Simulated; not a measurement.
# RhCe2In8, a composed functional: a self-consistent calculation at fixed positions

Program: an electronic-structure code (development build), plane waves with its own PAW datasets. The cell is a slab in vacuum. It was generated, and needn't be a real material.

## Input

Lengths are in Å, energies in eV and positions fractional. Keys for the starting density, mixing and convergence are left out.

```yaml
crystal:
  lattice:
    - [12.305382, 0.0, 0.0]
    - [0.075382, 4.766334, 0.0]
    - [0.0, 0.0, 20.03277739]
  atoms:
    - { symbol: Rh, position: [0.000736, 0.951773, 0.44384295] }
    - { symbol: Ce, position: [0.298579, 0.005263, 0.42430462] }
    - { symbol: Ce, position: [0.675743, 0.044126, 0.44472506] }
    - { symbol: In, position: [0.489108, 0.446239, 0.4456421] }
    - { symbol: In, position: [0.511829, 0.009512, 0.57569538] }
    - { symbol: In, position: [0.145146, 0.506375, 0.44857818] }
    - { symbol: In, position: [0.070858, 0.043938, 0.55241643] }
    - { symbol: In, position: [0.882407, 0.515757, 0.43632336] }
    - { symbol: In, position: [0.87855, 0.999264, 0.56099199] }
    - { symbol: In, position: [0.324724, 0.472971, 0.55734256] }
    - { symbol: In, position: [0.719194, 0.501742, 0.55649199] }
kpoints:
  mp_grid: { grid: [2, 4, 1], shift: [0.0, 0.0, 0.0] }
magnetization:
  spin_polarized: false
scf:
  occupations: { method: methfessel_paxton, width: 0.0295 }
  lower_state_search: standard
hamiltonian:
  pseudopotentials: { kind: paw }
  xc: { exchange: r2scan, correlation: pbe }
efield:
  axis: 3
  dipole_correction: true
basis:
  ecutwfc: 500
```

## Result

- Free energy: -64478.7739 eV per cell, -5861.7067 eV per atom (its zero depends on the PAW datasets)
- Energy extrapolated to zero smearing: -64478.7730 eV per cell
- Valence electrons: 145
- k-points at the start of the run: 6
- Spin: not polarised

Electrons near each atom are the smooth valence density's integral over a sphere (radii in Å: Rh 1.40, Ce 1.40, In 1.40). The spheres may overlap, only waves up to 11 Å⁻¹ are summed, and the values aren't ionic charges.

| Atom | Electrons |
|---|---|
| Rh 1 | 16.33 |
| Ce 2 | 9.26 |
| Ce 3 | 9.27 |
| In 4 | 11.49 |
| In 5 | 11.27 |
| In 6 | 11.51 |
| In 7 | 11.66 |
| In 8 | 11.44 |
| In 9 | 11.56 |
| In 10 | 11.31 |
| In 11 | 11.36 |

Long-wave Fourier components of the smooth valence density, as its integral over the cell times exp(-iG·r), in electrons:

| h k l | d, Å | Re | Im |
|---|---|---|---|
| 0 0 1 | 20.033 | -133 | -4.66 |
| 1 0 0 | 12.304 | 12.4 | 2.22 |
| 1 0 1 | 10.484 | -15.9 | -8.03 |
| 1 0 -1 | 10.484 | -8.42 | 3.68 |
| 0 0 2 | 10.016 | 99.0 | 8.19 |
| 1 0 2 | 7.768 | 17.7 | 12.2 |
| 1 0 -2 | 7.768 | 4.96 | -8.28 |
| 0 0 3 | 6.678 | -54.1 | -9.99 |
| 2 0 0 | 6.152 | 13.4 | 5.20 |
| 2 0 1 | 5.881 | -13.5 | -5.98 |
| 2 0 -1 | 5.881 | -11.2 | -2.30 |
| 1 0 3 | 5.869 | -16.8 | -13.7 |
| 1 0 -3 | 5.869 | -2.34 | 10.8 |
| 2 0 2 | 5.242 | 11.7 | 5.57 |

This state isn't known to be the ground state.
